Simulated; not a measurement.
# Ga4S4Cd4Sb4Au4, r2SCAN: a self-consistent calculation at fixed positions

Program: an electronic-structure code (development build), plane waves with its own PAW datasets. The cell is a stack of two films. It was generated, and needn't be a real material.

## Input

Lengths are in Å, energies in eV and positions fractional. Keys for the starting density, mixing and convergence are left out.

```yaml
crystal:
  lattice:
    - [4.102985, -0.005443, -0.001629]
    - [2.056206, -3.560792, 0.005872]
    - [-0.012524, -0.05935, 30.997381]
  atoms:
    - { symbol: Ga, position: [0.389193, 0.505417, 0.271997] }
    - { symbol: Ga, position: [0.682442, 0.902851, 0.071159] }
    - { symbol: Ga, position: [0.312255, 0.531391, 0.332769] }
    - { symbol: Ga, position: [0.668507, 0.86401, 0.136365] }
    - { symbol: S, position: [0.316816, 0.546699, 0.042635] }
    - { symbol: S, position: [0.694748, 0.892456, 0.242025] }
    - { symbol: S, position: [0.388102, 0.549841, 0.161195] }
    - { symbol: S, position: [0.674256, 0.879867, 0.363138] }
    - { symbol: Cd, position: [0.237571, 0.587962, 0.52854] }
    - { symbol: Cd, position: [0.56815, 0.951065, 0.667804] }
    - { symbol: Cd, position: [0.964585, 0.284903, 0.814324] }
    - { symbol: Cd, position: [0.30093, 0.575692, 0.955171] }
    - { symbol: Sb, position: [0.578298, 0.925296, 0.455075] }
    - { symbol: Sb, position: [0.917863, 0.291629, 0.598206] }
    - { symbol: Sb, position: [0.265826, 0.651499, 0.745445] }
    - { symbol: Sb, position: [0.583412, 0.927697, 0.886531] }
    - { symbol: Au, position: [0.914012, 0.27719, 0.494106] }
    - { symbol: Au, position: [0.316764, 0.572852, 0.637721] }
    - { symbol: Au, position: [0.565366, 0.967707, 0.779019] }
    - { symbol: Au, position: [0.92759, 0.27019, 0.918226] }
kpoints:
  mp_grid: { grid: [5, 5, 1], shift: [0.5, 0.0, 0.5] }
magnetization:
  spin_polarized: false
scf:
  occupations: { method: gaussian, width: 0.0721 }
  lower_state_search: "off"
hamiltonian:
  pseudopotentials: { kind: paw }
  xc: r2scan
basis:
  ecutwfc: 500
```

## Result

- Free energy: -130503.2383 eV per cell, -6525.1619 eV per atom (its zero depends on the PAW datasets)
- Energy extrapolated to zero smearing: -130503.2307 eV per cell
- Valence electrons: 292
- k-points at the start of the run: 13
- Spin: not polarised

Electrons near each atom are the smooth valence density's integral over a sphere (radii in Å: Ga 1.40, S 1.32, Cd 1.40, Sb 1.40, Au 1.40). The spheres may overlap, only waves up to 11 Å⁻¹ are summed, and the values aren't ionic charges.

| Atom | Electrons |
|---|---|
| Ga 1 | 12.42 |
| Ga 2 | 12.22 |
| Ga 3 | 12.41 |
| Ga 4 | 12.31 |
| S 5 | 5.28 |
| S 6 | 5.22 |
| S 7 | 5.30 |
| S 8 | 5.25 |
| Cd 9 | 18.92 |
| Cd 10 | 19.03 |
| Cd 11 | 18.96 |
| Cd 12 | 18.88 |
| Sb 13 | 13.14 |
| Sb 14 | 13.25 |
| Sb 15 | 13.29 |
| Sb 16 | 13.30 |
| Au 17 | 18.20 |
| Au 18 | 18.31 |
| Au 19 | 18.33 |
| Au 20 | 18.31 |

Long-wave Fourier components of the smooth valence density, as its integral over the cell times exp(-iG·r), in electrons:

| h k l | d, Å | Re | Im |
|---|---|---|---|
| 0 0 1 | 30.997 | -12.1 | 58.9 |
| 0 0 2 | 15.499 | 7.15 | 3.06 |
| 0 0 3 | 10.332 | -13.9 | 18.6 |
| 0 0 4 | 7.749 | 3.27 | -2.59 |
| 0 0 5 | 6.199 | -34.9 | 6.93 |
| 0 0 6 | 5.166 | 7.14 | 55.5 |
| 0 0 7 | 4.428 | -67.3 | -2.91 |
| 0 0 8 | 3.875 | 3.55 | -34.2 |
| 1 1 0 | 3.559 | -5.32 | 20.8 |
| 0 1 0 | 3.558 | -14.6 | 16.0 |
| 1 0 0 | 3.550 | -33.4 | -5.82 |
| 0 1 1 | 3.536 | 30.1 | 16.1 |
| 1 1 1 | 3.536 | 13.3 | -6.60 |
| 1 1 -1 | 3.535 | -36.2 | 2.96 |

This state isn't known to be the ground state.
